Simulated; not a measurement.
# S8Sm4Cu2Pb2, r2SCAN: a self-consistent calculation at fixed positions

Program: an electronic-structure code (development build), plane waves with its own PAW datasets. The cell is a known structure type with other elements put in, then strained and with its atoms displaced. It was generated, and needn't be a real material.

## Input

Lengths are in Å, energies in eV and positions fractional. Keys for the starting density, mixing and convergence are left out.

```yaml
crystal:
  lattice:
    - [4.039381, -0.085947, 0.070302]
    - [2.165087, -6.835909, 0.023081]
    - [-0.241688, -0.024529, -13.808056]
  atoms:
    - { symbol: S, position: [0.267952, 0.468466, 0.39049] }
    - { symbol: S, position: [0.727051, 0.531089, 0.887748] }
    - { symbol: S, position: [0.726606, 0.534271, 0.613838] }
    - { symbol: S, position: [0.257277, 0.477596, 0.11055] }
    - { symbol: Sm, position: [0.36596, 0.270518, 0.939002] }
    - { symbol: Sm, position: [0.638437, 0.731653, 0.436296] }
    - { symbol: Sm, position: [0.635392, 0.728017, 0.06689] }
    - { symbol: Sm, position: [0.370548, 0.273374, 0.563859] }
    - { symbol: S, position: [0.429825, 0.131648, 0.74998] }
    - { symbol: S, position: [0.573279, 0.86183, 0.249424] }
    - { symbol: S, position: [0.005778, 0.001203, 0.004066] }
    - { symbol: S, position: [0.000302, 0.99614, 0.49652] }
    - { symbol: Cu, position: [0.842207, 0.322003, 0.749643] }
    - { symbol: Cu, position: [0.165545, 0.671834, 0.249247] }
    - { symbol: Pb, position: [0.106021, 0.77944, 0.74681] }
    - { symbol: Pb, position: [0.88673, 0.220778, 0.252715] }
kpoints:
  mp_grid: { grid: [5, 3, 2], shift: [0.5, 0.5, 0.5] }
magnetization:
  spin_polarized: false
scf:
  occupations: { method: fermi_dirac, width: 0.0252 }
  lower_state_search: standard
hamiltonian:
  pseudopotentials: { kind: paw }
  xc: r2scan
basis:
  ecutwfc: 500
```

## Result

- Free energy: -77387.3936 eV per cell, -4836.7121 eV per atom (its zero depends on the PAW datasets)
- Energy extrapolated to zero smearing: -77387.3531 eV per cell
- Valence electrons: 178
- k-points at the start of the run: 15
- Spin: not polarised

Electrons near each atom are the smooth valence density's integral over a sphere (radii in Å: S 1.32, Sm 1.40, Cu 1.40, Pb 1.40). The spheres may overlap, only waves up to 11 Å⁻¹ are summed, and the values aren't ionic charges.

| Atom | Electrons |
|---|---|
| S 1 | 5.45 |
| S 2 | 5.43 |
| S 3 | 5.44 |
| S 4 | 5.48 |
| Sm 5 | 13.72 |
| Sm 6 | 13.73 |
| Sm 7 | 13.77 |
| Sm 8 | 13.73 |
| S 9 | 5.44 |
| S 10 | 5.46 |
| S 11 | 5.37 |
| S 12 | 5.37 |
| Cu 13 | 18.63 |
| Cu 14 | 18.65 |
| Pb 15 | 11.72 |
| Pb 16 | 11.71 |

Long-wave Fourier components of the smooth valence density, as its integral over the cell times exp(-iG·r), in electrons:

| h k l | d, Å | Re | Im |
|---|---|---|---|
| 0 0 1 | 13.802 | -0.43 | -0.61 |
| 0 0 2 | 6.901 | -17.8 | -1.15 |
| 0 1 0 | 6.788 | -22.2 | 0.33 |
| 0 1 1 | 6.103 | 34.2 | 0.20 |
| 0 1 -1 | 6.080 | -34.6 | -0.55 |
| 0 1 2 | 4.851 | 8.44 | 0.17 |
| 0 1 -2 | 4.828 | 6.03 | -0.86 |
| 0 0 3 | 4.601 | 0.91 | -1.36 |
| 1 1 0 | 3.913 | 2.32 | 0.66 |
| 1 0 0 | 3.823 | 1.95 | 0.24 |
| 0 1 3 | 3.817 | 20.8 | -2.68 |
| 0 1 -3 | 3.800 | -20.3 | -0.42 |
| 1 1 -1 | 3.798 | -10.1 | -0.72 |
| 1 1 1 | 3.733 | 9.55 | -0.62 |

This state isn't known to be the ground state.
